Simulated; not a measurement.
# Mn2O8Ca4, r2SCAN: a self-consistent calculation at fixed positions

Program: an electronic-structure code (development build), plane waves with its own PAW datasets. The cell is a known structure type with other elements put in, at an estimated volume. It was generated, and needn't be a real material.

## Input

Lengths are in Å, energies in eV and positions fractional. Keys for the starting density, mixing and convergence are left out.

```yaml
crystal:
  lattice:
    - [5.57574189, 0.0, 0.0]
    - [0.0, 9.40138907, 0.0]
    - [0.0, 0.0, 3.16533287]
  atoms:
    - { symbol: Mn, position: [0.0, 0.0, 0.0] }
    - { symbol: Mn, position: [0.5, 0.5, 0.0] }
    - { symbol: O, position: [0.3631, 0.3097, 0.0] }
    - { symbol: O, position: [0.6369, 0.6903, 0.0] }
    - { symbol: O, position: [0.8631, 0.1903, 0.0] }
    - { symbol: O, position: [0.1369, 0.8097, 0.0] }
    - { symbol: Ca, position: [0.0718, 0.31768, 0.5] }
    - { symbol: Ca, position: [0.9282, 0.68232, 0.5] }
    - { symbol: Ca, position: [0.5718, 0.18232, 0.5] }
    - { symbol: Ca, position: [0.4282, 0.81768, 0.5] }
    - { symbol: O, position: [0.2257, 0.0502, 0.5] }
    - { symbol: O, position: [0.7743, 0.9498, 0.5] }
    - { symbol: O, position: [0.7257, 0.4498, 0.5] }
    - { symbol: O, position: [0.2743, 0.5502, 0.5] }
kpoints:
  mp_grid: { grid: [3, 2, 6], shift: [0.5, 0.5, 0.5] }
magnetization:
  spin_polarized: false
scf:
  occupations: { method: fermi_dirac }
  lower_state_search: "off"
hamiltonian:
  pseudopotentials: { kind: paw }
  xc: r2scan
basis:
  ecutwfc: 500
```

## Result

- Free energy: -19655.6371 eV per cell, -1403.9741 eV per atom (its zero depends on the PAW datasets)
- Energy extrapolated to zero smearing: -19655.3628 eV per cell
- Valence electrons: 118
- k-points at the start of the run: 6
- Spin: not polarised

Electrons near each atom are the smooth valence density's integral over a sphere (radii in Å: Mn 1.40, O 0.95, Ca 1.40). The spheres may overlap, only waves up to 11 Å⁻¹ are summed, and the values aren't ionic charges.

| Atom | Electrons |
|---|---|
| Mn 1 | 14.87 |
| Mn 2 | 14.87 |
| O 3 | 5.74 |
| O 4 | 5.74 |
| O 5 | 5.74 |
| O 6 | 5.74 |
| Ca 7 | 8.77 |
| Ca 8 | 8.77 |
| Ca 9 | 8.77 |
| Ca 10 | 8.77 |
| O 11 | 5.64 |
| O 12 | 5.64 |
| O 13 | 5.64 |
| O 14 | 5.64 |

Long-wave Fourier components of the smooth valence density, as its integral over the cell times exp(-iG·r), in electrons:

| h k l | d, Å | Re | Im |
|---|---|---|---|
| 1 1 0 | 4.796 | 22.3 | 0.00 |
| 1 -1 0 | 4.796 | 22.3 | 0.00 |
| 0 2 0 | 4.701 | 6.51 | 0.00 |
| 1 2 0 | 3.594 | 7.21 | 0.00 |
| 1 -2 0 | 3.594 | -7.21 | 0.00 |
| 0 0 1 | 3.165 | -2.68 | 0.00 |
| 2 0 0 | 2.788 | 13.4 | 0.00 |
| 1 3 0 | 2.732 | 28.7 | 0.00 |
| 1 -3 0 | 2.732 | 28.7 | 0.00 |
| 2 1 0 | 2.673 | -0.72 | 0.00 |
| 2 -1 0 | 2.673 | 0.72 | 0.00 |
| 1 1 1 | 2.642 | 28.1 | 0.00 |
| 1 1 -1 | 2.642 | 28.1 | 0.00 |
| 1 -1 1 | 2.642 | 28.1 | 0.00 |

This state isn't known to be the ground state.
